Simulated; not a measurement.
# Al3Y3Ge2Ni, r2SCAN: a self-consistent calculation at fixed positions

Program: an electronic-structure code (development build), plane waves with its own PAW datasets. The cell is disordered. It was generated, and needn't be a real material.

## Input

Lengths are in Å, energies in eV and positions fractional. Keys for the starting density, mixing and convergence are left out.

```yaml
crystal:
  lattice:
    - [6.792515, -0.564641, -0.357274]
    - [0.597785, 5.031713, -0.941859]
    - [0.000498, -0.558392, 5.566428]
  atoms:
    - { symbol: Al, position: [0.461277, 0.854983, 0.061613] }
    - { symbol: Al, position: [0.769025, 0.077049, 0.047333] }
    - { symbol: Al, position: [0.018451, 0.102258, 0.753571] }
    - { symbol: "Y", position: [0.647837, 0.351572, 0.682495] }
    - { symbol: "Y", position: [0.801401, 0.64584, 0.277847] }
    - { symbol: "Y", position: [0.368675, 0.825707, 0.548627] }
    - { symbol: Ge, position: [0.264078, 0.276224, 0.360973] }
    - { symbol: Ge, position: [0.10365, 0.889136, 0.085014] }
    - { symbol: Ni, position: [0.045124, 0.551345, 0.682697] }
kpoints:
  mp_grid: { grid: [3, 4, 4], shift: [0.5, 0.0, 0.5] }
magnetization:
  spin_polarized: false
scf:
  occupations: { method: fermi_dirac, width: 0.1145 }
  lower_state_search: "off"
hamiltonian:
  pseudopotentials: { kind: paw }
  xc: r2scan
basis:
  ecutwfc: 500
```

## Result

- Free energy: -27650.2418 eV per cell, -3072.2491 eV per atom (its zero depends on the PAW datasets)
- Energy extrapolated to zero smearing: -27650.0978 eV per cell
- Valence electrons: 88
- k-points at the start of the run: 24
- Spin: not polarised

Electrons near each atom are the smooth valence density's integral over a sphere (radii in Å: Al 1.40, Y 1.40, Ge 1.40, Ni 1.38). The spheres may overlap, only waves up to 11 Å⁻¹ are summed, and the values aren't ionic charges.

| Atom | Electrons |
|---|---|
| Al 1 | 2.33 |
| Al 2 | 2.38 |
| Al 3 | 2.27 |
| Y 4 | 8.98 |
| Y 5 | 8.99 |
| Y 6 | 9.07 |
| Ge 7 | 13.06 |
| Ge 8 | 13.33 |
| Ni 9 | 17.64 |

Long-wave Fourier components of the smooth valence density, as its integral over the cell times exp(-iG·r), in electrons:

| h k l | d, Å | Re | Im |
|---|---|---|---|
| 1 0 0 | 6.815 | 16.8 | -14.6 |
| 0 0 1 | 5.369 | -13.4 | 1.78 |
| 0 1 0 | 4.946 | -10.2 | 7.59 |
| 1 0 -1 | 4.286 | 12.1 | 1.73 |
| 0 1 -1 | 4.278 | 15.4 | 21.7 |
| 1 0 1 | 4.152 | 2.43 | 9.61 |
| 1 1 0 | 4.068 | -8.36 | 2.33 |
| 1 -1 0 | 3.941 | -6.83 | -18.4 |
| 1 1 -1 | 3.716 | 22.6 | -3.34 |
| 1 -1 1 | 3.537 | 1.92 | -34.4 |
| 2 0 0 | 3.408 | -1.53 | -11.6 |
| 0 1 1 | 3.219 | 12.9 | -6.97 |
| 2 0 -1 | 2.921 | -4.02 | -28.3 |
| 1 1 1 | 2.913 | 11.2 | 2.78 |

This state isn't known to be the ground state.
